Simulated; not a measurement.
# Eu2As2Gd2, r2SCAN +U: a self-consistent calculation at fixed positions

Program: an electronic-structure code (development build), plane waves with its own PAW datasets. The cell is a known structure type with other elements put in, at an estimated volume. It was generated, and needn't be a real material.

## Input

Lengths are in Å, energies in eV and positions fractional. Keys for the starting density, mixing and convergence are left out.

```yaml
crystal:
  lattice:
    - [2.335093, 4.044499, 0.0]
    - [-2.335093, 4.044499, 0.0]
    - [0.0, 0.0, 8.38379]
  atoms:
    - { symbol: Eu, position: [0.0, 0.0, 0.0] }
    - { symbol: Eu, position: [0.0, 0.0, 0.5] }
    - { symbol: As, position: [0.3333, 0.3334, 0.25] }
    - { symbol: As, position: [0.6666, 0.6667, 0.75] }
    - { symbol: Gd, position: [0.3333, 0.3334, 0.75] }
    - { symbol: Gd, position: [0.6666, 0.6667, 0.25] }
kpoints:
  mp_grid: { grid: [5, 5, 2], shift: [0.0, 0.0, 0.5] }
magnetization:
  spin_polarized: false
scf:
  occupations: { method: fermi_dirac }
hamiltonian:
  pseudopotentials: { kind: paw }
  xc: r2scan
  hubbard:
    projectors: all-electron-ortho-atomic
    sites:
      - { species: Eu, l: f, u_eff: 3.47 }
      - { species: Gd, l: f, u_eff: 5.99 }
basis:
  ecutwfc: 500
```

## Result

- Free energy: -45952.0922 eV per cell, -7658.6820 eV per atom (its zero depends on the PAW datasets)
- Energy extrapolated to zero smearing: -45951.9407 eV per cell
- Valence electrons: 100
- k-points at the start of the run: 25 (the crystal's symmetry wasn't imposed)
- Spin: not polarised

Electrons near each atom are the smooth valence density's integral over a sphere (radii in Å: Eu 1.40, As 1.40, Gd 1.40). The spheres may overlap, only waves up to 11 Å⁻¹ are summed, and the values aren't ionic charges.

| Atom | Electrons |
|---|---|
| Eu 1 | 14.72 |
| Eu 2 | 14.72 |
| As 3 | 14.28 |
| As 4 | 14.28 |
| Gd 5 | 16.20 |
| Gd 6 | 16.20 |

Eigenvalues of the Hubbard occupation matrices (for one spin):

- Eu 1 4f: 0.00 0.01 0.01 0.24 1.00 1.00 1.00
- Eu 2 4f: 0.00 0.01 0.01 0.24 1.00 1.00 1.00
- Gd 5 4f: 0.00 0.00 0.00 0.96 0.99 0.99 0.99
- Gd 6 4f: 0.00 0.00 0.00 0.96 0.99 0.99 0.99

Long-wave Fourier components of the smooth valence density, as its integral over the cell times exp(-iG·r), in electrons:

| h k l | d, Å | Re | Im |
|---|---|---|---|
| 0 0 2 | 4.192 | -26.6 | 0.00 |
| 0 1 0 | 4.045 | -1.14 | 0.01 |
| 1 0 0 | 4.045 | -1.14 | -0.01 |
| 1 1 0 | 4.045 | -1.13 | 0.00 |
| 0 1 1 | 3.643 | 1.55 | 0.00 |
| 0 1 -1 | 3.643 | -1.55 | 0.00 |
| 1 0 1 | 3.643 | 1.55 | 0.00 |
| 1 0 -1 | 3.643 | -1.55 | 0.00 |
| 1 1 1 | 3.643 | -1.55 | 0.00 |
| 1 1 -1 | 3.643 | 1.55 | 0.00 |
| 0 1 2 | 2.911 | 38.9 | -0.01 |
| 0 1 -2 | 2.911 | 38.9 | -0.01 |
| 1 0 2 | 2.911 | 38.9 | 0.01 |
| 1 0 -2 | 2.911 | 38.9 | 0.01 |

This state isn't known to be the ground state.
